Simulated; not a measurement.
# P8Au2C2, r2SCAN: a self-consistent calculation at fixed positions

Program: an electronic-structure code (development build), plane waves with its own PAW datasets. The cell is a known structure type with other elements put in, then strained and with its atoms displaced. It was generated, and needn't be a real material.

## Input

Lengths are in Å, energies in eV and positions fractional. Keys for the starting density, mixing and convergence are left out.

```yaml
crystal:
  lattice:
    - [-0.004945, 3.892482, 0.020006]
    - [7.167929, -1.955064, -0.101284]
    - [-0.889282, 1.911862, -7.060627]
  atoms:
    - { symbol: P, position: [0.165423, 0.967213, 0.694743] }
    - { symbol: P, position: [0.883136, 0.06956, 0.30842] }
    - { symbol: P, position: [0.176388, 0.630244, 0.256165] }
    - { symbol: P, position: [0.82264, 0.392956, 0.707371] }
    - { symbol: Au, position: [0.416492, 0.716043, 0.88278] }
    - { symbol: Au, position: [0.568134, 0.302039, 0.116322] }
    - { symbol: P, position: [0.230008, 0.289122, 0.951271] }
    - { symbol: P, position: [0.840802, 0.73061, 0.042288] }
    - { symbol: P, position: [0.504661, 0.647003, 0.558279] }
    - { symbol: P, position: [0.448692, 0.346698, 0.441536] }
    - { symbol: C, position: [0.302514, 0.908188, 0.355121] }
    - { symbol: C, position: [0.740816, 0.055447, 0.641776] }
kpoints:
  mp_grid: { grid: [5, 3, 3], shift: [0.0, 0.5, 0.5] }
magnetization:
  spin_polarized: false
scf:
  occupations: { method: fermi_dirac }
  lower_state_search: "off"
hamiltonian:
  pseudopotentials: { kind: paw }
  xc: r2scan
basis:
  ecutwfc: 500
```

## Result

- Free energy: -32888.1301 eV per cell, -2740.6775 eV per atom (its zero depends on the PAW datasets)
- Energy extrapolated to zero smearing: -32888.0282 eV per cell
- Valence electrons: 86
- k-points at the start of the run: 23
- Spin: not polarised

Electrons near each atom are the smooth valence density's integral over a sphere (radii in Å: P 1.39, Au 1.40, C 1.06). The spheres may overlap, only waves up to 11 Å⁻¹ are summed, and the values aren't ionic charges.

| Atom | Electrons |
|---|---|
| P 1 | 4.33 |
| P 2 | 4.14 |
| P 3 | 4.33 |
| P 4 | 4.14 |
| Au 5 | 18.26 |
| Au 6 | 18.38 |
| P 7 | 5.24 |
| P 8 | 4.79 |
| P 9 | 4.55 |
| P 10 | 4.64 |
| C 11 | 3.36 |
| C 12 | 3.38 |

Long-wave Fourier components of the smooth valence density, as its integral over the cell times exp(-iG·r), in electrons:

| h k l | d, Å | Re | Im |
|---|---|---|---|
| 0 1 0 | 7.121 | -7.39 | 0.78 |
| 0 0 1 | 7.081 | 17.2 | 0.08 |
| 0 1 -1 | 5.328 | 6.96 | -0.36 |
| 0 1 1 | 4.762 | -23.8 | 1.94 |
| 1 0 0 | 3.662 | -23.0 | -2.60 |
| 1 -1 1 | 3.650 | -18.1 | -2.85 |
| 1 -1 0 | 3.615 | -3.76 | -0.43 |
| 1 0 1 | 3.591 | -8.22 | -0.95 |
| 0 2 0 | 3.561 | -21.4 | 2.90 |
| 0 0 2 | 3.541 | 1.27 | -0.71 |
| 0 2 -1 | 3.334 | -28.1 | 1.03 |
| 0 1 -2 | 3.322 | 17.6 | -1.95 |
| 0 2 1 | 3.047 | -13.3 | 2.24 |
| 0 1 2 | 3.038 | -24.4 | 1.23 |

This state isn't known to be the ground state.
